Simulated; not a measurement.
# Ge8Sm4Zr4, a composed functional: a self-consistent calculation at fixed positions

Program: an electronic-structure code (development build), plane waves with its own PAW datasets. The cell is a known structure type with other elements put in, at an estimated volume. It was generated, and needn't be a real material.

## Input

Lengths are in Å, energies in eV and positions fractional. Keys for the starting density, mixing and convergence are left out.

```yaml
crystal:
  lattice:
    - [7.914081, 0.0, 0.0]
    - [0.0, 3.976918, 0.0]
    - [0.0, 0.0, 10.728016]
  atoms:
    - { symbol: Ge, position: [0.22768, 0.25, 0.06575] }
    - { symbol: Ge, position: [0.27232, 0.75, 0.56575] }
    - { symbol: Ge, position: [0.72768, 0.25, 0.43425] }
    - { symbol: Ge, position: [0.77232, 0.75, 0.93425] }
    - { symbol: Ge, position: [0.15297, 0.25, 0.68515] }
    - { symbol: Ge, position: [0.34703, 0.75, 0.18515] }
    - { symbol: Ge, position: [0.65297, 0.25, 0.81485] }
    - { symbol: Ge, position: [0.84703, 0.75, 0.31485] }
    - { symbol: Sm, position: [0.13938, 0.25, 0.36422] }
    - { symbol: Sm, position: [0.36062, 0.75, 0.86422] }
    - { symbol: Sm, position: [0.63938, 0.25, 0.13578] }
    - { symbol: Sm, position: [0.86062, 0.75, 0.63578] }
    - { symbol: Zr, position: [0.4876, 0.25, 0.6076] }
    - { symbol: Zr, position: [0.0124, 0.75, 0.1076] }
    - { symbol: Zr, position: [0.9876, 0.25, 0.8924] }
    - { symbol: Zr, position: [0.5124, 0.75, 0.3924] }
kpoints:
  mp_grid: { grid: [3, 5, 2], shift: [0.0, 0.0, 0.5] }
magnetization:
  spin_polarized: false
scf:
  occupations: { method: fermi_dirac }
  lower_state_search: standard
hamiltonian:
  pseudopotentials: { kind: paw }
  xc: { exchange: r2scan, correlation: pbe }
basis:
  ecutwfc: 500
```

## Result

- Free energy: -84216.9709 eV per cell, -5263.5607 eV per atom (its zero depends on the PAW datasets)
- Energy extrapolated to zero smearing: -84216.6102 eV per cell
- Valence electrons: 224
- k-points at the start of the run: 6
- Spin: not polarised

Electrons near each atom are the smooth valence density's integral over a sphere (radii in Å: Ge 1.40, Sm 1.40, Zr 1.40). The spheres may overlap, only waves up to 11 Å⁻¹ are summed, and the values aren't ionic charges.

| Atom | Electrons |
|---|---|
| Ge 1 | 13.33 |
| Ge 2 | 13.33 |
| Ge 3 | 13.33 |
| Ge 4 | 13.33 |
| Ge 5 | 13.26 |
| Ge 6 | 13.26 |
| Ge 7 | 13.26 |
| Ge 8 | 13.26 |
| Sm 9 | 13.70 |
| Sm 10 | 13.70 |
| Sm 11 | 13.70 |
| Sm 12 | 13.70 |
| Zr 13 | 10.25 |
| Zr 14 | 10.25 |
| Zr 15 | 10.25 |
| Zr 16 | 10.25 |

Long-wave Fourier components of the smooth valence density, as its integral over the cell times exp(-iG·r), in electrons:

| h k l | d, Å | Re | Im |
|---|---|---|---|
| 1 0 1 | 6.369 | 3.49 | 0.00 |
| 1 0 -1 | 6.369 | 3.49 | 0.00 |
| 0 0 2 | 5.364 | 0.94 | 0.00 |
| 1 0 2 | 4.440 | -28.4 | 0.00 |
| 1 0 -2 | 4.440 | 28.4 | 0.00 |
| 2 0 0 | 3.957 | -35.0 | 0.00 |
| 0 1 1 | 3.729 | 9.66 | 0.00 |
| 0 1 -1 | 3.729 | -9.66 | 0.00 |
| 2 0 1 | 3.712 | -1.05 | 0.00 |
| 2 0 -1 | 3.712 | 1.05 | 0.00 |
| 1 1 1 | 3.373 | -3.10 | 0.00 |
| 1 1 -1 | 3.373 | -3.10 | 0.00 |
| 1 -1 1 | 3.373 | 3.10 | 0.00 |
| 1 -1 -1 | 3.373 | 3.10 | 0.00 |

This state isn't known to be the ground state.
